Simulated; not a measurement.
# H4PtNa2, PBE0: a self-consistent calculation at fixed positions

Program: an electronic-structure code (development build), plane waves with its own PAW datasets. The cell is strained, with displaced atoms. It was generated, and needn't be a real material.

## Input

Lengths are in Å, energies in eV and positions fractional. Keys for the starting density, mixing and convergence are left out.

```yaml
crystal:
  lattice:
    - [-2.661181, 2.705241, 3.432006]
    - [2.707149, -2.678355, 3.446795]
    - [2.664905, 2.682079, -3.411169]
  atoms:
    - { symbol: H, position: [0.204344, 0.210726, 0.420058] }
    - { symbol: H, position: [0.209914, 0.794435, 0.999883] }
    - { symbol: H, position: [0.763548, 0.794544, 0.563756] }
    - { symbol: H, position: [0.780656, 0.214957, 0.012998] }
    - { symbol: Pt, position: [0.003514, 0.999293, 0.991754] }
    - { symbol: Na, position: [0.735974, 0.236661, 0.483553] }
    - { symbol: Na, position: [0.268295, 0.761064, 0.526001] }
kpoints:
  mp_grid: { grid: [3, 3, 3], shift: [0, 0, 0] }
magnetization:
  spin_polarized: false
scf:
  occupations: { method: cold, width: 0.0139 }
hamiltonian:
  pseudopotentials: { kind: paw }
  xc: pbe0
basis:
  ecutwfc: 420
```

## Result

The hybrid ran on the mesh above. Its free energy and density were then corrected to a 4×4×5 mesh, by adding the change that a PBE run showed between the two meshes.

- Free energy: -15562.3085 eV per cell, -2223.1869 eV per atom (its zero depends on the PAW datasets)
- Valence electrons: 40
- k-points at the start of the run: 14
- Spin: not polarised

Electrons near each atom are the smooth valence density's integral over a sphere (radii in Å: H 0.66, Pt 1.40, Na 1.40). The spheres may overlap, only waves up to 11 Å⁻¹ are summed, and the values aren't ionic charges.

| Atom | Electrons |
|---|---|
| H 1 | 0.72 |
| H 2 | 0.76 |
| H 3 | 0.72 |
| H 4 | 0.70 |
| Pt 5 | 17.47 |
| Na 6 | 8.22 |
| Na 7 | 8.22 |

Long-wave Fourier components of the smooth valence density, as its integral over the cell times exp(-iG·r), in electrons:

| h k l | d, Å | Re | Im |
|---|---|---|---|
| 0 1 0 | 4.261 | 16.0 | 0.06 |
| 1 0 0 | 4.257 | 13.1 | -0.23 |
| 0 1 -1 | 4.225 | 15.5 | -0.65 |
| 1 0 -1 | 4.207 | 14.1 | -0.99 |
| 0 0 1 | 3.806 | -1.16 | 0.97 |
| 1 -1 0 | 3.801 | -1.28 | 0.02 |
| 1 1 -1 | 3.439 | 1.31 | -1.08 |
| 1 -1 1 | 2.694 | 19.9 | -0.63 |
| 1 -1 -1 | 2.686 | 20.0 | -0.82 |
| 1 1 0 | 2.571 | 21.5 | -0.32 |
| 0 2 -1 | 2.555 | 21.6 | 0.10 |
| 2 0 -1 | 2.545 | 21.4 | -0.77 |
| 1 1 -2 | 2.533 | 21.3 | -0.31 |
| 1 0 1 | 2.283 | 10.1 | 0.00 |

This state isn't known to be the ground state.
